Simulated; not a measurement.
# N2F6H6Ga2, a composed functional: a self-consistent calculation at fixed positions

Program: an electronic-structure code (development build), plane waves with its own PAW datasets. The cell is a slab in vacuum. It was generated, and needn't be a real material.

## Input

Lengths are in Å, energies in eV and positions fractional. Keys for the starting density, mixing and convergence are left out.

```yaml
crystal:
  lattice:
    - [5.88126, 0.0, 0.0]
    - [-2.819975, -4.935847, 0.0]
    - [0.0, 0.0, 17.529615]
  atoms:
    - { symbol: "N", position: [0.183149, 0.35347, 0.118237] }
    - { symbol: "N", position: [0.188805, 0.841816, 0.263466] }
    - { symbol: F, position: [0.419758, 0.951987, 0.105508] }
    - { symbol: F, position: [0.421094, 0.432252, 0.272178] }
    - { symbol: F, position: [0.840164, 0.411164, 0.029597] }
    - { symbol: F, position: [0.810712, 0.906207, 0.045487] }
    - { symbol: H, position: [0.276856, 0.529059, 0.099836] }
    - { symbol: H, position: [0.284295, 0.701458, 0.28001] }
    - { symbol: H, position: [0.28854, 0.003781, 0.275824] }
    - { symbol: H, position: [0.288107, 0.247214, 0.098299] }
    - { symbol: Ga, position: [0.823387, 0.157707, 0.115181] }
    - { symbol: Ga, position: [0.81739, 0.63821, 0.266151] }
    - { symbol: H, position: [0.247515, 0.346045, 0.166776] }
    - { symbol: H, position: [0.221832, 0.86855, 0.211445] }
    - { symbol: F, position: [0.782172, 0.377766, 0.195285] }
    - { symbol: F, position: [0.797614, 0.863476, 0.182116] }
kpoints:
  mp_grid: { grid: [4, 4, 1], shift: [0.0, 0.5, 0.0] }
magnetization:
  spin_polarized: false
scf:
  occupations: { method: fermi_dirac }
  lower_state_search: "off"
hamiltonian:
  pseudopotentials: { kind: paw }
  xc: { exchange: r2scan, correlation: pbe }
basis:
  ecutwfc: 500
```

## Result

- Free energy: -13303.8126 eV per cell, -831.4883 eV per atom (its zero depends on the PAW datasets)
- Energy extrapolated to zero smearing: -13303.7206 eV per cell
- Valence electrons: 84
- k-points at the start of the run: 8
- Spin: not polarised

Electrons near each atom are the smooth valence density's integral over a sphere (radii in Å: N 1.02, F 0.96, H 0.66, Ga 1.40). The spheres may overlap, only waves up to 11 Å⁻¹ are summed, and the values aren't ionic charges.

| Atom | Electrons |
|---|---|
| N 1 | 5.72 |
| N 2 | 5.68 |
| F 3 | 6.70 |
| F 4 | 6.69 |
| F 5 | 6.61 |
| F 6 | 6.69 |
| H 7 | 1.13 |
| H 8 | 0.64 |
| H 9 | 1.37 |
| H 10 | 0.78 |
| Ga 11 | 12.86 |
| Ga 12 | 12.41 |
| H 13 | 1.14 |
| H 14 | 1.14 |
| F 15 | 6.79 |
| F 16 | 6.75 |

Long-wave Fourier components of the smooth valence density, as its integral over the cell times exp(-iG·r), in electrons:

| h k l | d, Å | Re | Im |
|---|---|---|---|
| 0 0 1 | 17.530 | 37.1 | -61.3 |
| 0 0 2 | 8.765 | -19.3 | -36.5 |
| 0 0 3 | 5.843 | -7.64 | -0.55 |
| 1 0 0 | 5.107 | 9.99 | 25.0 |
| 1 -1 0 | 4.998 | -0.89 | -1.18 |
| 0 1 0 | 4.936 | -1.64 | -0.71 |
| 1 0 1 | 4.903 | 22.6 | 10.9 |
| 1 0 -1 | 4.903 | -7.52 | 21.2 |
| 1 -1 1 | 4.806 | -13.4 | 8.10 |
| 1 -1 -1 | 4.806 | -2.20 | 14.1 |
| 0 1 1 | 4.751 | 10.9 | -4.37 |
| 0 1 -1 | 4.751 | 4.93 | -12.8 |
| 1 0 2 | 4.412 | 15.9 | -5.41 |
| 1 0 -2 | 4.412 | -11.8 | 6.62 |

This state isn't known to be the ground state.
